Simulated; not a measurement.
# Tl3SbS3, r2SCAN with spin-orbit coupling: a self-consistent calculation at fixed positions

Program: an electronic-structure code (development build), plane waves with its own PAW datasets. The cell is a known structure type with other elements put in, at an estimated volume. It was generated, and needn't be a real material.

## Input

Lengths are in Å, energies in eV and positions fractional. Keys for the starting density, mixing and convergence are left out.

```yaml
crystal:
  lattice:
    - [6.131404, 0.0, 0.0]
    - [-1.676665, 5.897699, 0.0]
    - [-1.676665, -2.219767, 5.464022]
  atoms:
    - { symbol: Tl, position: [0.9957, 0.9957, 0.6088] }
    - { symbol: Tl, position: [0.6088, 0.9957, 0.9957] }
    - { symbol: Tl, position: [0.9957, 0.6088, 0.9957] }
    - { symbol: Sb, position: [0.4458, 0.4458, 0.4458] }
    - { symbol: S, position: [0.431, 0.431, 0.067] }
    - { symbol: S, position: [0.067, 0.431, 0.431] }
    - { symbol: S, position: [0.431, 0.067, 0.431] }
kpoints:
  mp_grid: { grid: [4, 4, 4], shift: [0.5, 0.5, 0.5] }
magnetization:
  noncollinear: true
  spin_orbit: true
scf:
  occupations: { method: fermi_dirac }
hamiltonian:
  pseudopotentials: { kind: paw_fr }
  xc: r2scan
basis:
  ecutwfc: 500
```

## Result

- Free energy: -43483.9607 eV per cell, -6211.9944 eV per atom (its zero depends on the PAW datasets)
- Energy extrapolated to zero smearing: -43483.9597 eV per cell
- Valence electrons: 72
- k-points at the start of the run: 10
- Spin: spinor wavefunctions, with every site's spin moment under 0.01 μB

Electrons near each atom are the smooth valence density's integral over a sphere (radii in Å: Tl 1.40, Sb 1.40, S 1.32). The spheres may overlap, only waves up to 11 Å⁻¹ are summed, and the values aren't ionic charges.

| Atom | Electrons |
|---|---|
| Tl 1 | 11.16 |
| Tl 2 | 11.16 |
| Tl 3 | 11.16 |
| Sb 4 | 13.44 |
| S 5 | 5.38 |
| S 6 | 5.38 |
| S 7 | 5.38 |

Long-wave Fourier components of the smooth valence density, as its integral over the cell times exp(-iG·r), in electrons:

| h k l | d, Å | Re | Im |
|---|---|---|---|
| 0 0 1 | 5.464 | -3.23 | -2.86 |
| 0 1 0 | 5.464 | -3.23 | -2.86 |
| 1 0 0 | 5.464 | -3.23 | -2.86 |
| 1 -1 0 | 4.893 | 5.34 | 0.00 |
| 0 1 -1 | 4.893 | 5.34 | 0.00 |
| 1 0 -1 | 4.893 | 5.34 | 0.00 |
| 1 -1 1 | 3.645 | -21.1 | 2.04 |
| 1 -1 -1 | 3.645 | -21.1 | -2.04 |
| 1 1 -1 | 3.645 | -21.1 | 2.04 |
| 0 1 1 | 3.293 | -1.35 | 17.8 |
| 1 0 1 | 3.293 | -1.35 | 17.8 |
| 1 1 0 | 3.293 | -1.35 | 17.8 |
| 2 0 -1 | 2.923 | -7.59 | -9.95 |
| 0 1 -2 | 2.923 | -7.59 | 9.95 |

This state isn't known to be the ground state.
